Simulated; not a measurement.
# S4BeAl2, r2SCAN0: a self-consistent calculation at fixed positions

Program: an electronic-structure code (development build), plane waves with its own PAW datasets. The cell is a known structure type with other elements put in, at an estimated volume. It was generated, and needn't be a real material.

## Input

Lengths are in Å, energies in eV and positions fractional. Keys for the starting density, mixing and convergence are left out.

```yaml
crystal:
  lattice:
    - [0.0, 5.333925, 0.0]
    - [5.333925, 0.0, 0.0]
    - [2.666962, 2.666962, -4.94663]
  atoms:
    - { symbol: S, position: [0.37, 0.38, 0.74] }
    - { symbol: S, position: [0.62, 0.11, 0.26] }
    - { symbol: S, position: [0.89, 0.88, 0.74] }
    - { symbol: S, position: [0.12, 0.63, 0.26] }
    - { symbol: Be, position: [0.5, 0.5, 0.0] }
    - { symbol: Al, position: [0.75, 0.25, 0.5] }
    - { symbol: Al, position: [0.0, 0.0, 0.0] }
kpoints:
  mp_grid: { grid: [2, 2, 2], shift: [0, 0, 0] }
magnetization:
  spin_polarized: false
scf:
  occupations: { method: fermi_dirac, width: 0.0779 }
hamiltonian:
  pseudopotentials: { kind: paw }
  xc: r2scan0
basis:
  ecutwfc: 500
```

## Result

The hybrid ran on the mesh above. Its free energy and density were then corrected to a 4×4×4 mesh, by adding the change that an r2SCAN run showed between the two meshes.

- Free energy: -4804.5822 eV per cell, -686.3689 eV per atom (its zero depends on the PAW datasets)
- Valence electrons: 32
- k-points at the start of the run: 4
- Spin: not polarised

Electrons near each atom are the smooth valence density's integral over a sphere (radii in Å: S 1.32, Be 1.31, Al 1.40). The spheres may overlap, only waves up to 11 Å⁻¹ are summed, and the values aren't ionic charges.

| Atom | Electrons |
|---|---|
| S 1 | 5.48 |
| S 2 | 5.48 |
| S 3 | 5.48 |
| S 4 | 5.48 |
| Be 5 | 1.57 |
| Al 6 | 2.48 |
| Al 7 | 2.49 |

Long-wave Fourier components of the smooth valence density, as its integral over the cell times exp(-iG·r), in electrons:

| h k l | d, Å | Re | Im |
|---|---|---|---|
| 0 0 1 | 4.947 | -0.02 | 0.00 |
| 0 1 1 | 4.695 | 0.73 | 0.95 |
| 1 0 1 | 4.695 | 0.73 | -0.95 |
| 0 1 0 | 4.695 | 0.73 | -0.95 |
| 1 0 0 | 4.695 | 0.73 | 0.95 |
| 1 1 1 | 3.772 | 0.59 | 0.00 |
| 1 -1 0 | 3.772 | 0.59 | 0.00 |
| 1 1 2 | 2.999 | 1.32 | -10.7 |
| 1 1 0 | 2.999 | 1.32 | 10.7 |
| 1 -1 1 | 2.999 | 1.32 | 10.7 |
| 1 -1 -1 | 2.999 | 1.32 | -10.7 |
| 0 1 2 | 2.805 | -0.28 | -0.35 |
| 0 1 -1 | 2.805 | -0.28 | 0.35 |
| 1 0 2 | 2.805 | -0.28 | 0.35 |

This state isn't known to be the ground state.
